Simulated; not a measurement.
# K2NO2Cl4, a composed functional: a self-consistent calculation at fixed positions

Program: an electronic-structure code (development build), plane waves with its own PAW datasets. The cell is a known structure type with other elements put in, then strained and with its atoms displaced. It was generated, and needn't be a real material.

## Input

Lengths are in Å, energies in eV and positions fractional. Keys for the starting density, mixing and convergence are left out.

```yaml
crystal:
  lattice:
    - [-3.500551, 3.560994, 4.38838]
    - [3.509793, -3.492639, 4.341162]
    - [3.505874, 3.497963, -4.333779]
  atoms:
    - { symbol: K, position: [0.764995, 0.243796, 0.520334] }
    - { symbol: K, position: [0.220036, 0.716882, 0.463171] }
    - { symbol: "N", position: [0.940954, 0.966374, 0.962419] }
    - { symbol: O, position: [0.201013, 0.198248, 0.99285] }
    - { symbol: O, position: [0.811138, 0.774464, 0.992529] }
    - { symbol: Cl, position: [0.24576, 0.217302, 0.471817] }
    - { symbol: Cl, position: [0.248859, 0.777753, 0.018089] }
    - { symbol: Cl, position: [0.724501, 0.772139, 0.504199] }
    - { symbol: Cl, position: [0.791929, 0.234635, 0.020945] }
kpoints:
  mp_grid: { grid: [3, 4, 4], shift: [0.0, 0.5, 0.0] }
magnetization:
  spin_polarized: false
scf:
  occupations: { method: fermi_dirac, width: 0.0386 }
  lower_state_search: "off"
hamiltonian:
  pseudopotentials: { kind: paw }
  xc: { exchange: { pbe: 0.13, rpbe: 0.87 }, correlation: pbe }
total_charge: 2
basis:
  ecutwfc: 420
```

## Result

- Free energy: -8933.4520 eV per cell, -992.6058 eV per atom (its zero depends on the PAW datasets)
- Energy extrapolated to zero smearing: -8933.3884 eV per cell
- Valence electrons: 61
- k-points at the start of the run: 24
- Spin: not polarised

Electrons near each atom are the smooth valence density's integral over a sphere (radii in Å: K 1.40, N 1.02, O 0.95, Cl 1.28). The spheres may overlap, only waves up to 11 Å⁻¹ are summed, and the values aren't ionic charges.

| Atom | Electrons |
|---|---|
| K 1 | 7.78 |
| K 2 | 7.78 |
| N 3 | 4.28 |
| O 4 | 5.05 |
| O 5 | 5.27 |
| Cl 6 | 5.84 |
| Cl 7 | 5.83 |
| Cl 8 | 5.88 |
| Cl 9 | 5.92 |

Long-wave Fourier components of the smooth valence density, as its integral over the cell times exp(-iG·r), in electrons:

| h k l | d, Å | Re | Im |
|---|---|---|---|
| 1 0 0 | 5.531 | 10.3 | 1.19 |
| 0 1 0 | 5.474 | 8.89 | 0.95 |
| 1 0 -1 | 5.463 | 11.6 | 0.25 |
| 0 1 -1 | 5.447 | 6.19 | 0.08 |
| 0 0 1 | 4.979 | 0.73 | -1.38 |
| 1 -1 0 | 4.972 | 0.71 | 1.96 |
| 1 1 -1 | 4.364 | 1.81 | -0.21 |
| 1 -1 1 | 3.529 | 7.63 | 0.91 |
| 1 -1 -1 | 3.508 | 7.97 | -3.43 |
| 1 1 0 | 3.303 | 5.69 | 1.06 |
| 2 0 -1 | 3.296 | 6.92 | 4.71 |
| 0 2 -1 | 3.265 | 5.92 | 1.26 |
| 1 1 -2 | 3.262 | 6.40 | 2.14 |
| 1 0 1 | 2.981 | 2.79 | 1.08 |

This state isn't known to be the ground state.
